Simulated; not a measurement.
# Tl2Ce2, PBE: a self-consistent calculation at fixed positions

Program: an electronic-structure code (development build), plane waves with its own PAW datasets. The cell is a known structure type with other elements put in, at an estimated volume. It was generated, and needn't be a real material.

## Input

Lengths are in Å, energies in eV and positions fractional. Keys for the starting density, mixing and convergence are left out.

```yaml
crystal:
  lattice:
    - [3.91567007, 3.91567007, 0.0]
    - [0.0, 3.91567007, 3.91567007]
    - [3.91567007, 0.0, 3.91567007]
  atoms:
    - { symbol: Tl, position: [0.25, 0.25, 0.25], spin: 0.0 }
    - { symbol: Tl, position: [0.75, 0.75, 0.75], spin: 0.0 }
    - { symbol: Ce, position: [0.0, 0.0, 0.0], spin: 1.0 }
    - { symbol: Ce, position: [0.5, 0.5, 0.5], spin: 1.0 }
kpoints:
  mp_grid: { grid: [4, 4, 4], shift: [0.0, 0.0, 0.0] }
magnetization:
  spin_polarized: true
scf:
  occupations: { method: fermi_dirac }
  lower_state_search: "off"
hamiltonian:
  pseudopotentials: { kind: paw }
  xc: pbe
basis:
  ecutwfc: 420
```

## Result

- Free energy: -36040.5674 eV per cell, -9010.1419 eV per atom (its zero depends on the PAW datasets)
- Energy extrapolated to zero smearing: -36040.3112 eV per cell
- Valence electrons: 50
- k-points at the start of the run: 8
- Spin: collinear
- Total spin moment of the cell: about 2.4 μB

Electrons near each atom are the smooth valence density's integral over a sphere (radii in Å: Tl 1.40, Ce 1.40). The spheres may overlap, only waves up to 11 Å⁻¹ are summed, and the values aren't ionic charges. The spin moments are the program's own, from other spheres that don't overlap.

| Atom | Electrons | Spin moment, μB |
|---|---|---|
| Tl 1 | 11.39 | 0.01 |
| Tl 2 | 11.39 | 0.01 |
| Ce 3 | 9.31 | 1.00 |
| Ce 4 | 9.31 | 1.00 |

Long-wave Fourier components of the smooth valence density, as its integral over the cell times exp(-iG·r), in electrons:

| h k l | d, Å | Re | Im |
|---|---|---|---|
| 1 0 1 | 3.916 | -4.51 | 0.00 |
| 1 1 0 | 3.916 | -4.51 | 0.00 |
| 0 1 1 | 3.916 | -4.51 | 0.00 |
| 0 1 -1 | 2.769 | 20.4 | 0.00 |
| 1 2 1 | 2.769 | 20.4 | 0.00 |
| 1 -1 0 | 2.769 | 20.4 | 0.00 |
| 2 1 1 | 2.769 | 20.4 | 0.00 |
| 1 0 -1 | 2.769 | 20.4 | 0.00 |
| 1 1 2 | 2.769 | 20.4 | 0.00 |
| 0 2 0 | 2.261 | -4.27 | 0.00 |
| 2 0 0 | 2.261 | -4.27 | 0.00 |
| 2 2 2 | 2.261 | -4.27 | 0.00 |
| 0 0 2 | 2.261 | -4.27 | 0.00 |
| 2 0 2 | 1.958 | 10.1 | 0.00 |

This state isn't known to be the ground state. An open f shell has many self-consistent states, and a run often ends in a higher one.
